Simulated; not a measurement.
# Cu2Cl2O2, r2SCANh: a self-consistent calculation at fixed positions

Program: an electronic-structure code (development build), plane waves with its own PAW datasets. The cell is a known structure type with other elements put in, at an estimated volume. It was generated, and needn't be a real material.

## Input

Lengths are in Å, energies in eV and positions fractional. Keys for the starting density, mixing and convergence are left out.

```yaml
crystal:
  lattice:
    - [3.79233322, 0.0, 0.0]
    - [0.0, 7.73635988, 0.0]
    - [0.0, 0.0, 3.33725287]
  atoms:
    - { symbol: Cu, position: [0.0, 0.097, 0.5], spin: 1.0 }
    - { symbol: Cu, position: [0.5, 0.903, 0.0], spin: 1.0 }
    - { symbol: Cl, position: [0.0, 0.305, 0.0] }
    - { symbol: Cl, position: [0.5, 0.695, 0.5] }
    - { symbol: O, position: [0.0, 0.917, 0.0] }
    - { symbol: O, position: [0.5, 0.083, 0.5] }
kpoints:
  mp_grid: { grid: [5, 3, 5], shift: [0, 0, 0] }
magnetization:
  spin_polarized: true
scf:
  occupations: { method: fermi_dirac }
hamiltonian:
  pseudopotentials: { kind: paw }
  xc: r2scanh
basis:
  ecutwfc: 500
```

## Result

- Free energy: -16561.3803 eV per cell, -2760.2300 eV per atom (its zero depends on the PAW datasets)
- Energy extrapolated to zero smearing: -16561.3703 eV per cell
- Valence electrons: 64
- k-points at the start of the run: 18
- Spin: collinear
- Total spin moment of the cell: about 4.0 μB

Electrons near each atom are the smooth valence density's integral over a sphere (radii in Å: Cu 1.40, Cl 1.28, O 0.95). The spheres may overlap, only waves up to 11 Å⁻¹ are summed, and the values aren't ionic charges. The spin moments are the program's own, from other spheres that don't overlap.

| Atom | Electrons | Spin moment, μB |
|---|---|---|
| Cu 1 | 18.92 | 0.97 |
| Cu 2 | 18.92 | 0.97 |
| Cl 3 | 6.18 | 0.33 |
| Cl 4 | 6.18 | 0.33 |
| O 5 | 5.64 | 0.63 |
| O 6 | 5.64 | 0.63 |

Long-wave Fourier components of the smooth valence density, as its integral over the cell times exp(-iG·r), in electrons:

| h k l | d, Å | Re | Im |
|---|---|---|---|
| 0 1 0 | 7.736 | 35.1 | 0.00 |
| 0 2 0 | 3.868 | 8.72 | 0.00 |
| 1 1 0 | 3.405 | 0.00 | -20.1 |
| 1 -1 0 | 3.405 | 0.00 | 20.1 |
| 0 1 1 | 3.064 | 0.00 | 14.2 |
| 0 1 -1 | 3.064 | 0.00 | 14.2 |
| 1 2 0 | 2.708 | 0.00 | -14.9 |
| 1 -2 0 | 2.708 | 0.00 | 14.9 |
| 0 3 0 | 2.579 | -2.12 | 0.00 |
| 0 2 1 | 2.527 | 0.00 | 34.8 |
| 0 2 -1 | 2.527 | 0.00 | 34.8 |
| 1 0 1 | 2.505 | -13.4 | 0.00 |
| 1 0 -1 | 2.505 | -13.4 | 0.00 |
| 1 1 1 | 2.384 | -16.0 | 0.00 |

This state isn't known to be the ground state.
